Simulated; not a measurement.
# ZnAl2Se3, r2SCAN with spin-orbit coupling: a self-consistent calculation at fixed positions

Program: an electronic-structure code (development build), plane waves with its own PAW datasets. The cell is a crystal's, with a point defect. It was generated, and needn't be a real material.

## Input

Lengths are in Å, energies in eV and positions fractional. Keys for the starting density, mixing and convergence are left out.

```yaml
crystal:
  lattice:
    - [0.023788, 5.384484, -0.158027]
    - [5.524793, 0.023788, -0.006326]
    - [2.780556, 2.860641, -5.306352]
  atoms:
    - { symbol: Zn, position: [0.998049, 0.932991, 0.016594] }
    - { symbol: Al, position: [0.755119, 0.25024, 0.514387] }
    - { symbol: Se, position: [0.374084, 0.409732, 0.756982] }
    - { symbol: Se, position: [0.859071, 0.878729, 0.761157] }
    - { symbol: Se, position: [0.123869, 0.613941, 0.272747] }
    - { symbol: Al, position: [0.506829, 0.467386, 0.015908] }
kpoints:
  mp_grid: { grid: [4, 4, 4], shift: [0.0, 0.5, 0.5] }
magnetization:
  noncollinear: true
  spin_orbit: true
scf:
  occupations: { method: fermi_dirac }
hamiltonian:
  pseudopotentials: { kind: paw_fr }
  xc: r2scan
basis:
  ecutwfc: 500
```

## Result

- Free energy: -20830.4974 eV per cell, -3471.7496 eV per atom (its zero depends on the PAW datasets)
- Energy extrapolated to zero smearing: -20830.4961 eV per cell
- Valence electrons: 66
- k-points at the start of the run: 32
- Spin: spinor wavefunctions, with every site's spin moment under 0.01 μB

Electrons near each atom are the smooth valence density's integral over a sphere (radii in Å: Zn 1.40, Al 1.40, Se 1.40). The spheres may overlap, only waves up to 11 Å⁻¹ are summed, and the values aren't ionic charges.

| Atom | Electrons |
|---|---|
| Zn 1 | 11.37 |
| Al 2 | 2.30 |
| Se 3 | 15.21 |
| Se 4 | 15.35 |
| Se 5 | 15.37 |
| Al 6 | 2.21 |

Long-wave Fourier components of the smooth valence density, as its integral over the cell times exp(-iG·r), in electrons:

| h k l | d, Å | Re | Im |
|---|---|---|---|
| 0 0 1 | 5.217 | 9.90 | 12.8 |
| 1 0 1 | 4.899 | -3.01 | -11.0 |
| 0 1 1 | 4.886 | 16.7 | 12.0 |
| 0 1 0 | 4.879 | -4.13 | 13.4 |
| 1 0 0 | 4.669 | 17.2 | -7.01 |
| 1 1 1 | 3.870 | -3.28 | 5.52 |
| 1 -1 0 | 3.837 | 20.5 | 1.06 |
| 1 1 2 | 3.176 | 3.02 | -31.6 |
| 1 -1 1 | 3.153 | 8.19 | 29.1 |
| 1 1 0 | 3.045 | 9.28 | 36.5 |
| 1 -1 -1 | 3.032 | 15.0 | -35.1 |
| 1 0 2 | 3.003 | 2.96 | 7.88 |
| 0 1 2 | 2.946 | 14.3 | -8.86 |
| 0 1 -1 | 2.941 | 2.77 | -3.17 |

This state isn't known to be the ground state.
